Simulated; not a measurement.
# Fe4O8Rb4, PBE +U: a self-consistent calculation at fixed positions

Program: an electronic-structure code (development build), plane waves with its own PAW datasets. The cell is a known structure type with other elements put in, at an estimated volume. It was generated, and needn't be a real material.

## Input

Lengths are in Å, energies in eV and positions fractional. Keys for the starting density, mixing and convergence are left out.

```yaml
crystal:
  lattice:
    - [6.00862252, 0.0, 0.0]
    - [-6.00862252, 10.40724841, 0.0]
    - [0.0, -3.46907877, 5.27473526]
  atoms:
    - { symbol: Fe, position: [0.372, 0.372, 0.116], spin: 4.0 }
    - { symbol: Fe, position: [0.372, 0.872, 0.116], spin: -4.0 }
    - { symbol: Fe, position: [0.628, 0.128, 0.884], spin: 4.0 }
    - { symbol: Fe, position: [0.628, 0.628, 0.884], spin: -4.0 }
    - { symbol: O, position: [0.5, 0.0, 0.5], spin: 0.0 }
    - { symbol: O, position: [0.5, 0.5, 0.5], spin: 0.0 }
    - { symbol: O, position: [0.5, 0.0, 0.0], spin: 0.0 }
    - { symbol: O, position: [0.5, 0.5, 0.0], spin: 0.0 }
    - { symbol: O, position: [0.0, 0.25, 0.0], spin: 0.0 }
    - { symbol: O, position: [0.0, 0.75, 0.0], spin: 0.0 }
    - { symbol: O, position: [0.5, 0.25, 0.0], spin: 0.0 }
    - { symbol: O, position: [0.5, 0.75, 0.0], spin: 0.0 }
    - { symbol: Rb, position: [0.124, 0.124, 0.372], spin: 0.0 }
    - { symbol: Rb, position: [0.124, 0.624, 0.372], spin: 0.0 }
    - { symbol: Rb, position: [0.876, 0.376, 0.628], spin: 0.0 }
    - { symbol: Rb, position: [0.876, 0.876, 0.628], spin: 0.0 }
kpoints:
  mp_grid: { grid: [4, 2, 4], shift: [0.0, 0.0, 0.5] }
magnetization:
  spin_polarized: true
scf:
  occupations: { method: fermi_dirac }
hamiltonian:
  pseudopotentials: { kind: paw }
  xc: pbe
  hubbard:
    projectors: atomic
    sites: [{ species: Fe, l: d, u: 5.23, j: 0.93 }]
basis:
  ecutwfc: 420
```

## Result

- Free energy: -35523.7743 eV per cell, -2220.2359 eV per atom (its zero depends on the PAW datasets)
- Energy extrapolated to zero smearing: -35523.7743 eV per cell
- Valence electrons: 148
- k-points at the start of the run: 16 (the crystal's symmetry wasn't imposed)
- Spin: collinear
- Total spin moment of the cell: about 0.0 μB

Electrons near each atom are the smooth valence density's integral over a sphere (radii in Å: Fe 1.40, O 0.95, Rb 1.40). The spheres may overlap, only waves up to 11 Å⁻¹ are summed, and the values aren't ionic charges. The spin moments are the program's own, from other spheres that don't overlap.

| Atom | Electrons | Spin moment, μB |
|---|---|---|
| Fe 1 | 16.24 | -3.49 |
| Fe 2 | 16.24 | -3.49 |
| Fe 3 | 16.24 | 3.49 |
| Fe 4 | 16.24 | 3.49 |
| O 5 | 5.56 | 0.00 |
| O 6 | 5.56 | 0.00 |
| O 7 | 5.69 | 0.00 |
| O 8 | 5.69 | 0.00 |
| O 9 | 5.69 | 0.00 |
| O 10 | 5.69 | 0.00 |
| O 11 | 5.69 | 0.00 |
| O 12 | 5.69 | 0.00 |
| Rb 13 | 7.43 | 0.01 |
| Rb 14 | 7.43 | 0.01 |
| Rb 15 | 7.43 | -0.01 |
| Rb 16 | 7.43 | -0.01 |

Long-wave Fourier components of the smooth valence density, as the integral over the cell of the density times exp(-iG·r), in electrons:

| h k l | d, Å | Re | Im |
|---|---|---|---|
| 0 0 1 | 5.275 | 45.5 | 0.00 |
| 0 2 -1 | 4.943 | -42.1 | 0.00 |
| 1 0 0 | 4.943 | -42.1 | 0.00 |
| 1 -2 0 | 4.943 | -42.1 | 0.00 |
| 0 2 0 | 4.348 | -1.60 | 0.00 |
| 1 0 -1 | 4.348 | -1.60 | 0.00 |
| 1 -2 1 | 4.348 | -1.60 | 0.00 |
| 1 0 1 | 3.149 | -63.2 | 0.00 |
| 1 -2 -1 | 3.149 | -63.2 | 0.00 |
| 0 2 -2 | 3.149 | -63.2 | 0.00 |
| 1 2 -1 | 3.004 | 61.1 | 0.00 |
| 1 -4 1 | 3.004 | 61.1 | 0.00 |
| 2 -2 0 | 3.004 | 61.1 | 0.00 |
| 0 2 1 | 2.704 | -0.59 | 0.00 |

This state isn't known to be the ground state.
